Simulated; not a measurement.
# Sr2P2Ag2, r2SCAN: a self-consistent calculation at fixed positions

Program: an electronic-structure code (development build), plane waves with its own PAW datasets. The cell is a known structure type with other elements put in, at an estimated volume. It was generated, and needn't be a real material.

## Input

Lengths are in Å, energies in eV and positions fractional. Keys for the starting density, mixing and convergence are left out.

```yaml
crystal:
  lattice:
    - [2.159165, 3.739783, 0.0]
    - [-2.159165, 3.739783, 0.0]
    - [0.0, 0.0, 8.47914]
  atoms:
    - { symbol: Sr, position: [0.0, 0.0, 0.0] }
    - { symbol: Sr, position: [0.0, 0.0, 0.5] }
    - { symbol: P, position: [0.3333, 0.3334, 0.25] }
    - { symbol: P, position: [0.6666, 0.6667, 0.75] }
    - { symbol: Ag, position: [0.3333, 0.3334, 0.75] }
    - { symbol: Ag, position: [0.6666, 0.6667, 0.25] }
kpoints:
  mp_grid: { grid: [5, 5, 2], shift: [0.0, 0.0, 0.0] }
magnetization:
  spin_polarized: false
scf:
  occupations: { method: fermi_dirac }
  lower_state_search: "off"
hamiltonian:
  pseudopotentials: { kind: paw }
  xc: r2scan
basis:
  ecutwfc: 500
```

## Result

- Free energy: -23841.7037 eV per cell, -3973.6173 eV per atom (its zero depends on the PAW datasets)
- Energy extrapolated to zero smearing: -23841.6966 eV per cell
- Valence electrons: 68
- k-points at the start of the run: 18
- Spin: not polarised

Electrons near each atom are the smooth valence density's integral over a sphere (radii in Å: Sr 1.40, P 1.39, Ag 1.40). The spheres may overlap, only waves up to 11 Å⁻¹ are summed, and the values aren't ionic charges.

| Atom | Electrons |
|---|---|
| Sr 1 | 8.03 |
| Sr 2 | 8.03 |
| P 3 | 4.62 |
| P 4 | 4.62 |
| Ag 5 | 18.29 |
| Ag 6 | 18.29 |

Long-wave Fourier components of the smooth valence density, as its integral over the cell times exp(-iG·r), in electrons:

| h k l | d, Å | Re | Im |
|---|---|---|---|
| 0 0 2 | 4.240 | -24.1 | 0.00 |
| 0 1 0 | 3.740 | -5.61 | 0.01 |
| 1 0 0 | 3.740 | -5.61 | -0.01 |
| 1 1 0 | 3.740 | -5.60 | 0.00 |
| 0 1 1 | 3.422 | 19.7 | -0.01 |
| 0 1 -1 | 3.422 | -19.7 | 0.01 |
| 1 0 1 | 3.422 | 19.7 | 0.01 |
| 1 0 -1 | 3.422 | -19.7 | -0.01 |
| 1 1 1 | 3.422 | -19.7 | 0.00 |
| 1 1 -1 | 3.422 | 19.7 | 0.00 |
| 0 1 2 | 2.805 | 22.0 | 0.00 |
| 0 1 -2 | 2.805 | 22.0 | 0.00 |
| 1 0 2 | 2.805 | 22.0 | 0.00 |
| 1 0 -2 | 2.805 | 22.0 | 0.00 |

This state isn't known to be the ground state.
